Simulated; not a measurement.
# N2, a composed functional: a self-consistent calculation at fixed positions

Program: an electronic-structure code (development build), plane waves with its own PAW datasets. The system is an isolated atom, molecule or cluster in a periodic box.

## Input

Lengths are in Å, energies in eV and positions fractional. Keys for the starting density, mixing and convergence are left out.

```yaml
crystal:
  lattice:
    - [10.218777, 0.0, 0.0]
    - [0.0, 9.027079, 0.0]
    - [0.0, 0.0, 9.538872]
  atoms:
    - { symbol: "N", position: [0.566006539, 0.511719668, 0.531897674], spin: 1.0 }
    - { symbol: "N", position: [0.433993461, 0.488280332, 0.468102326], spin: 1.0 }
kpoints:
  mp_grid: { grid: [1, 1, 1], shift: [0, 0, 0] }
magnetization:
  spin_polarized: true
scf:
  occupations: { method: gaussian, width: 0.1358 }
hamiltonian:
  pseudopotentials: { kind: paw }
  xc:
    exchange: pbe
    correlation: pbe
    exx: { coeff: 0.457, omega: 0.122 }
basis:
  ecutwfc: 420
```

## Result

- Free energy: -761.9918 eV per cell, -380.9959 eV per atom (its zero depends on the PAW datasets)
- Energy extrapolated to zero smearing: -761.9918 eV per cell
- Valence electrons: 10
- k-points at the start of the run: 1
- Spin: collinear
- Total spin moment of the cell: about 0.0 μB

Electrons near each atom are the smooth valence density's integral over a sphere (radii in Å: N 1.02). The spheres may overlap, only waves up to 11 Å⁻¹ are summed, and the values aren't ionic charges. The spin moments are the program's own, from other spheres that don't overlap.

| Atom | Electrons | Spin moment, μB |
|---|---|---|
| N 1 | 4.44 | 0.86 |
| N 2 | 4.44 | -0.86 |

Long-wave Fourier components of the smooth valence density, as its integral over the cell times exp(-iG·r), in electrons:

| h k l | d, Å | Re | Im |
|---|---|---|---|
| 1 0 0 | 10.219 | -8.74 | 0.00 |
| 0 0 1 | 9.539 | -9.33 | 0.00 |
| 0 1 0 | 9.027 | -9.45 | 0.00 |
| 1 0 1 | 6.973 | 7.40 | 0.00 |
| 1 0 -1 | 6.973 | 8.93 | 0.00 |
| 1 1 0 | 6.765 | 7.99 | 0.00 |
| 1 -1 0 | 6.765 | 8.55 | 0.00 |
| 0 1 1 | 6.557 | 8.69 | 0.00 |
| 0 1 -1 | 6.557 | 8.96 | 0.00 |
| 1 1 1 | 5.518 | -6.63 | 0.00 |
| 1 1 -1 | 5.518 | -8.31 | 0.00 |
| 1 -1 1 | 5.518 | -7.39 | 0.00 |
| 1 -1 -1 | 5.518 | -8.59 | 0.00 |
| 2 0 0 | 5.109 | 5.63 | 0.00 |

This state isn't known to be the ground state.
